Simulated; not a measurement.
# Ag4O4Au2, PBE: a self-consistent calculation at fixed positions

Program: an electronic-structure code (development build), plane waves with its own PAW datasets. The cell is a known structure type with other elements put in, then strained and with its atoms displaced. It was generated, and needn't be a real material.

## Input

Lengths are in Å, energies in eV and positions fractional. Keys for the starting density, mixing and convergence are left out.

```yaml
crystal:
  lattice:
    - [2.795657, 4.124463, 3.171949]
    - [5.963761, -0.014323, 0.057464]
    - [-2.816181, 4.106582, -3.130374]
  atoms:
    - { symbol: Ag, position: [0.046519, 0.5018, 0.546191] }
    - { symbol: Ag, position: [0.048364, 0.937457, 0.462147] }
    - { symbol: O, position: [0.637054, 0.883505, 0.770705] }
    - { symbol: O, position: [0.217415, 0.642309, 0.148343] }
    - { symbol: O, position: [0.351213, 0.08523, 0.246866] }
    - { symbol: O, position: [0.742198, 0.374207, 0.883195] }
    - { symbol: Au, position: [0.355113, 0.747475, 0.901941] }
    - { symbol: Au, position: [0.63039, 0.259096, 0.124749] }
    - { symbol: Ag, position: [0.509725, 0.002569, 0.509622] }
    - { symbol: Ag, position: [0.964764, 0.510977, 0.002472] }
kpoints:
  mp_grid: { grid: [4, 4, 4], shift: [0.0, 0.0, 0.0] }
magnetization:
  spin_polarized: false
scf:
  occupations: { method: fermi_dirac }
  lower_state_search: "off"
hamiltonian:
  pseudopotentials: { kind: paw }
  xc: pbe
basis:
  ecutwfc: 420
```

## Result

- Free energy: -58915.2835 eV per cell, -5891.5283 eV per atom (its zero depends on the PAW datasets)
- Energy extrapolated to zero smearing: -58915.1840 eV per cell
- Valence electrons: 138
- k-points at the start of the run: 36
- Spin: not polarised

Electrons near each atom are the smooth valence density's integral over a sphere (radii in Å: Ag 1.40, O 0.95, Au 1.40). The spheres may overlap, only waves up to 11 Å⁻¹ are summed, and the values aren't ionic charges.

| Atom | Electrons |
|---|---|
| Ag 1 | 18.16 |
| Ag 2 | 18.83 |
| O 3 | 5.55 |
| O 4 | 5.90 |
| O 5 | 5.66 |
| O 6 | 5.68 |
| Au 7 | 17.78 |
| Au 8 | 17.70 |
| Ag 9 | 18.41 |
| Ag 10 | 18.61 |

Long-wave Fourier components of the smooth valence density, as its integral over the cell times exp(-iG·r), in electrons:

| h k l | d, Å | Re | Im |
|---|---|---|---|
| 1 0 0 | 5.001 | 4.21 | -5.99 |
| 0 0 1 | 4.952 | 0.83 | -1.17 |
| 0 1 -1 | 4.836 | -16.9 | 3.83 |
| 1 1 0 | 4.816 | -9.61 | 4.78 |
| 0 1 0 | 4.415 | -0.79 | 8.09 |
| 1 1 -1 | 4.215 | 7.45 | 0.14 |
| 1 0 1 | 4.115 | -13.4 | 10.5 |
| 1 0 -1 | 3.124 | -8.69 | 8.84 |
| 1 -1 1 | 3.026 | -33.1 | -4.69 |
| 1 1 1 | 2.995 | 27.6 | -16.3 |
| 1 2 -1 | 2.979 | 13.2 | -1.74 |
| 2 1 0 | 2.950 | -10.0 | -1.53 |
| 0 1 -2 | 2.939 | 12.4 | -4.79 |
| 1 -1 0 | 2.678 | -46.7 | -9.10 |

This state isn't known to be the ground state.
